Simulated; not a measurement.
# Co2Ag2S2, HSE06: a self-consistent calculation at fixed positions

Program: an electronic-structure code (development build), plane waves with its own PAW datasets. The cell is a known structure type with other elements put in, at an estimated volume. It was generated, and needn't be a real material.

## Input

Lengths are in Å, energies in eV and positions fractional. Keys for the starting density, mixing and convergence are left out.

```yaml
crystal:
  lattice:
    - [4.647941, 0.0, 0.0]
    - [0.0, 5.581725, 0.0]
    - [0.0, 0.0, 3.441365]
  atoms:
    - { symbol: Co, position: [0.2806, 0.0, 0.0] }
    - { symbol: Co, position: [0.7194, 0.5, 0.5] }
    - { symbol: Ag, position: [0.0412, 0.374, 0.0] }
    - { symbol: Ag, position: [0.9588, 0.874, 0.5] }
    - { symbol: S, position: [0.454, 0.6337, 0.0] }
    - { symbol: S, position: [0.546, 0.1337, 0.5] }
kpoints:
  mp_grid: { grid: [3, 2, 4], shift: [0, 0, 0] }
magnetization:
  spin_polarized: false
scf:
  occupations: { method: fermi_dirac }
hamiltonian:
  pseudopotentials: { kind: paw }
  xc: hse06
basis:
  ecutwfc: 420
```

## Result

The hybrid ran on the mesh above. Its free energy and density were then corrected to a 4×3×5 mesh, by adding the change that a PBE run showed between the two meshes.

- Free energy: -27237.5643 eV per cell, -4539.5940 eV per atom (its zero depends on the PAW datasets)
- Valence electrons: 84
- k-points at the start of the run: 12
- Spin: not polarised

Electrons near each atom are the smooth valence density's integral over a sphere (radii in Å: Co 1.39, Ag 1.40, S 1.32). The spheres may overlap, only waves up to 11 Å⁻¹ are summed, and the values aren't ionic charges.

| Atom | Electrons |
|---|---|
| Co 1 | 17.26 |
| Co 2 | 17.26 |
| Ag 3 | 18.34 |
| Ag 4 | 18.34 |
| S 5 | 5.54 |
| S 6 | 5.54 |

Long-wave Fourier components of the smooth valence density, as its integral over the cell times exp(-iG·r), in electrons:

| h k l | d, Å | Re | Im |
|---|---|---|---|
| 1 0 0 | 4.648 | 16.7 | 0.00 |
| 1 1 0 | 3.572 | -3.66 | -20.5 |
| 1 -1 0 | 3.572 | 3.66 | -20.5 |
| 0 1 1 | 2.929 | 4.21 | -14.0 |
| 0 1 -1 | 2.929 | 4.21 | -14.0 |
| 0 2 0 | 2.791 | 23.6 | 19.4 |
| 1 0 1 | 2.766 | 0.00 | -31.0 |
| 1 0 -1 | 2.766 | 0.00 | -31.0 |
| 1 1 1 | 2.478 | -16.8 | -17.2 |
| 1 1 -1 | 2.478 | -16.8 | -17.2 |
| 1 -1 1 | 2.478 | -16.8 | 17.2 |
| 1 -1 -1 | 2.478 | -16.8 | 17.2 |
| 1 2 0 | 2.393 | -4.22 | 23.0 |
| 1 -2 0 | 2.393 | -4.22 | -23.0 |

This state isn't known to be the ground state.
